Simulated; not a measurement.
# Cu4Bi4S8, PBE: a self-consistent calculation at fixed positions

Program: an electronic-structure code (development build), plane waves with its own PAW datasets. The cell matches entry 9003581 of the Crystallography Open Database, at 1.024 times its volume per atom.

## Input

Lengths are in Å, energies in eV and positions fractional. Keys for the starting density, mixing and convergence are left out.

```yaml
crystal:
  lattice:
    - [6.18331613, 0.0, 0.0]
    - [0.0, 3.94254446, 0.0]
    - [0.0, 0.0, 14.66496301]
  atoms:
    - { symbol: Cu, position: [0.7508, 0.75, 0.1721] }
    - { symbol: Cu, position: [0.7492, 0.25, 0.6721] }
    - { symbol: Cu, position: [0.2508, 0.75, 0.3279] }
    - { symbol: Cu, position: [0.2492, 0.25, 0.8279] }
    - { symbol: Bi, position: [0.2315, 0.25, 0.06294] }
    - { symbol: Bi, position: [0.2685, 0.75, 0.56294] }
    - { symbol: Bi, position: [0.7315, 0.25, 0.43706] }
    - { symbol: Bi, position: [0.7685, 0.75, 0.93706] }
    - { symbol: S, position: [0.6353, 0.25, 0.0976] }
    - { symbol: S, position: [0.8647, 0.75, 0.5976] }
    - { symbol: S, position: [0.1353, 0.25, 0.4024] }
    - { symbol: S, position: [0.3647, 0.75, 0.9024] }
    - { symbol: S, position: [0.1261, 0.75, 0.1774] }
    - { symbol: S, position: [0.3739, 0.25, 0.6774] }
    - { symbol: S, position: [0.6261, 0.75, 0.3226] }
    - { symbol: S, position: [0.8739, 0.25, 0.8226] }
kpoints:
  mp_grid: { grid: [3, 5, 2], shift: [0.0, 0.0, 0.0] }
magnetization:
  spin_polarized: true
scf:
  occupations: { method: gaussian, width: 0.0187 }
hamiltonian:
  pseudopotentials: { kind: paw }
  xc: pbe
basis:
  ecutwfc: 420
```

## Result

- Free energy: -83307.8790 eV per cell, -5206.7424 eV per atom (its zero depends on the PAW datasets)
- Energy extrapolated to zero smearing: -83307.8790 eV per cell
- Valence electrons: 184
- k-points at the start of the run: 12
- Spin: collinear, with every site's spin moment under 0.01 μB

Electrons near each atom are the smooth valence density's integral over a sphere (radii in Å: Cu 1.40, Bi 1.40, S 1.32). The spheres may overlap, only waves up to 11 Å⁻¹ are summed, and the values aren't ionic charges.

| Atom | Electrons |
|---|---|
| Cu 1 | 18.63 |
| Cu 2 | 18.63 |
| Cu 3 | 18.63 |
| Cu 4 | 18.63 |
| Bi 5 | 12.71 |
| Bi 6 | 12.71 |
| Bi 7 | 12.71 |
| Bi 8 | 12.71 |
| S 9 | 5.35 |
| S 10 | 5.35 |
| S 11 | 5.35 |
| S 12 | 5.35 |
| S 13 | 5.36 |
| S 14 | 5.36 |
| S 15 | 5.36 |
| S 16 | 5.36 |

Long-wave Fourier components of the smooth valence density, as its integral over the cell times exp(-iG·r), in electrons:

| h k l | d, Å | Re | Im |
|---|---|---|---|
| 0 0 2 | 7.332 | -9.20 | 0.00 |
| 1 0 1 | 5.698 | 0.84 | 0.00 |
| 1 0 -1 | 5.698 | 0.84 | 0.00 |
| 1 0 2 | 4.727 | 27.2 | 0.00 |
| 1 0 -2 | 4.727 | -27.2 | 0.00 |
| 1 0 3 | 3.835 | -6.04 | 0.00 |
| 1 0 -3 | 3.835 | -6.04 | 0.00 |
| 0 1 1 | 3.807 | 46.0 | 0.00 |
| 0 1 -1 | 3.807 | -46.0 | 0.00 |
| 0 0 4 | 3.666 | -38.3 | 0.00 |
| 1 1 1 | 3.242 | -48.3 | 0.00 |
| 1 1 -1 | 3.242 | -48.3 | 0.00 |
| 1 -1 1 | 3.242 | 48.3 | 0.00 |
| 1 -1 -1 | 3.242 | 48.3 | 0.00 |

This state isn't known to be the ground state.
